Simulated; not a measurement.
# Rh4Y2Si4, r2SCAN: a self-consistent calculation at fixed positions

Program: an electronic-structure code (development build), plane waves with its own PAW datasets. The cell is a slab in vacuum. It was generated, and needn't be a real material.

## Input

Lengths are in Å, energies in eV and positions fractional. Keys for the starting density, mixing and convergence are left out.

```yaml
crystal:
  lattice:
    - [3.997264, 0.0, 0.0]
    - [0.012916, -4.021735, 0.0]
    - [0.0, 0.0, 25.80190601]
  atoms:
    - { symbol: Rh, position: [0.710242, 0.200478, 0.47643053], spin: 1.0 }
    - { symbol: Rh, position: [0.175625, 0.731743, 0.66794648], spin: 1.0 }
    - { symbol: Rh, position: [0.149726, 0.726376, 0.46878177], spin: 1.0 }
    - { symbol: Rh, position: [0.723264, 0.208792, 0.67056697], spin: 1.0 }
    - { symbol: "Y", position: [0.212537, 0.176699, 0.3739353], spin: 0.0 }
    - { symbol: "Y", position: [0.665845, 0.712058, 0.56830063], spin: 0.0 }
    - { symbol: Si, position: [0.70957, 0.683593, 0.42414766], spin: 0.0 }
    - { symbol: Si, position: [0.202859, 0.199102, 0.61447954], spin: 0.0 }
    - { symbol: Si, position: [0.689087, 0.647759, 0.32943303], spin: 0.0 }
    - { symbol: Si, position: [0.224706, 0.174413, 0.51356388], spin: 0.0 }
kpoints:
  mp_grid: { grid: [5, 5, 1], shift: [0.5, 0.0, 0.0] }
magnetization:
  spin_polarized: true
scf:
  occupations: { method: fermi_dirac, width: 0.0482 }
hamiltonian:
  pseudopotentials: { kind: paw }
  xc: r2scan
efield:
  axis: 3
  dipole_correction: true
  amplitude: 0.129
basis:
  ecutwfc: 500
```

## Result

- Free energy: -35941.0491 eV per cell, -3594.1049 eV per atom (its zero depends on the PAW datasets)
- Energy extrapolated to zero smearing: -35941.0268 eV per cell
- Valence electrons: 106
- k-points at the start of the run: 13
- Spin: collinear, with every site's spin moment under 0.01 μB

Electrons near each atom are the smooth valence density's integral over a sphere (radii in Å: Rh 1.40, Y 1.40, Si 1.40). The spheres may overlap, only waves up to 11 Å⁻¹ are summed, and the values aren't ionic charges.

| Atom | Electrons |
|---|---|
| Rh 1 | 16.86 |
| Rh 2 | 16.22 |
| Rh 3 | 16.91 |
| Rh 4 | 16.17 |
| Y 5 | 8.82 |
| Y 6 | 8.82 |
| Si 7 | 4.16 |
| Si 8 | 3.69 |
| Si 9 | 3.11 |
| Si 10 | 4.41 |

Long-wave Fourier components of the smooth valence density, as its integral over the cell times exp(-iG·r), in electrons:

| h k l | d, Å | Re | Im |
|---|---|---|---|
| 0 0 1 | 25.802 | -79.4 | 18.2 |
| 0 0 2 | 12.901 | 24.6 | -12.6 |
| 0 0 3 | 8.601 | 10.1 | -14.1 |
| 0 0 4 | 6.450 | -2.81 | 35.8 |
| 0 0 5 | 5.160 | -24.6 | -32.5 |
| 0 0 6 | 4.300 | 35.8 | 11.0 |
| 0 1 0 | 4.022 | 4.89 | 1.24 |
| 1 0 0 | 3.997 | 5.84 | 2.56 |
| 0 1 1 | 3.974 | -6.76 | -1.26 |
| 0 1 -1 | 3.974 | -0.59 | -2.23 |
| 1 0 1 | 3.950 | -8.71 | -1.72 |
| 1 0 -1 | 3.950 | 0.61 | -3.37 |
| 0 1 2 | 3.840 | 6.44 | 3.57 |
| 0 1 -2 | 3.840 | -4.38 | 2.04 |

This state isn't known to be the ground state.
